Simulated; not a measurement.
# GaZn5, r2SCAN: a self-consistent calculation at fixed positions

Program: an electronic-structure code (development build), plane waves with its own PAW datasets. The cell is a known structure type with other elements put in, then strained and with its atoms displaced. It was generated, and needn't be a real material.

## Input

Lengths are in Å, energies in eV and positions fractional. Keys for the starting density, mixing and convergence are left out.

```yaml
crystal:
  lattice:
    - [2.712806, 4.591906, -0.011343]
    - [-2.618531, 4.537476, -0.036661]
    - [0.019665, -0.021527, 4.106774]
  atoms:
    - { symbol: Ga, position: [0.994716, 0.010781, 0.979365] }
    - { symbol: Zn, position: [0.373996, 0.329964, 0.03085] }
    - { symbol: Zn, position: [0.680527, 0.655726, 0.003475] }
    - { symbol: Zn, position: [0.516948, 0.507549, 0.514991] }
    - { symbol: Zn, position: [0.524423, 0.974588, 0.491135] }
    - { symbol: Zn, position: [0.008763, 0.495397, 0.456] }
kpoints:
  mp_grid: { grid: [4, 4, 5], shift: [0.0, 0.0, 0.5] }
magnetization:
  spin_polarized: false
scf:
  occupations: { method: gaussian, width: 0.1497 }
  lower_state_search: "off"
hamiltonian:
  pseudopotentials: { kind: paw }
  xc: r2scan
basis:
  ecutwfc: 500
```

## Result

- Free energy: -20417.4173 eV per cell, -3402.9029 eV per atom (its zero depends on the PAW datasets)
- Energy extrapolated to zero smearing: -20417.4038 eV per cell
- Valence electrons: 73
- k-points at the start of the run: 42
- Spin: not polarised

Electrons near each atom are the smooth valence density's integral over a sphere (radii in Å: Ga 1.40, Zn 1.40). The spheres may overlap, only waves up to 11 Å⁻¹ are summed, and the values aren't ionic charges.

| Atom | Electrons |
|---|---|
| Ga 1 | 11.69 |
| Zn 2 | 11.38 |
| Zn 3 | 11.46 |
| Zn 4 | 11.48 |
| Zn 5 | 11.42 |
| Zn 6 | 11.36 |

Long-wave Fourier components of the smooth valence density, as its integral over the cell times exp(-iG·r), in electrons:

| h k l | d, Å | Re | Im |
|---|---|---|---|
| 1 0 0 | 4.645 | -10.5 | 4.41 |
| 1 1 0 | 4.564 | -7.44 | -0.71 |
| 0 1 0 | 4.562 | -9.87 | 0.60 |
| 0 0 1 | 4.106 | 0.88 | -3.04 |
| 1 0 1 | 3.081 | 7.11 | 0.08 |
| 0 1 -1 | 3.073 | 9.81 | -5.56 |
| 1 0 -1 | 3.072 | 9.48 | 0.56 |
| 1 1 -1 | 3.069 | 8.99 | -3.83 |
| 1 1 1 | 3.037 | 12.2 | 6.89 |
| 0 1 1 | 3.032 | 7.27 | 0.75 |
| 2 1 0 | 2.666 | 15.6 | -3.05 |
| 1 -1 0 | 2.665 | 16.3 | 0.09 |
| 1 2 0 | 2.619 | 16.2 | -1.82 |
| 2 0 0 | 2.322 | 24.0 | -2.30 |

This state isn't known to be the ground state.
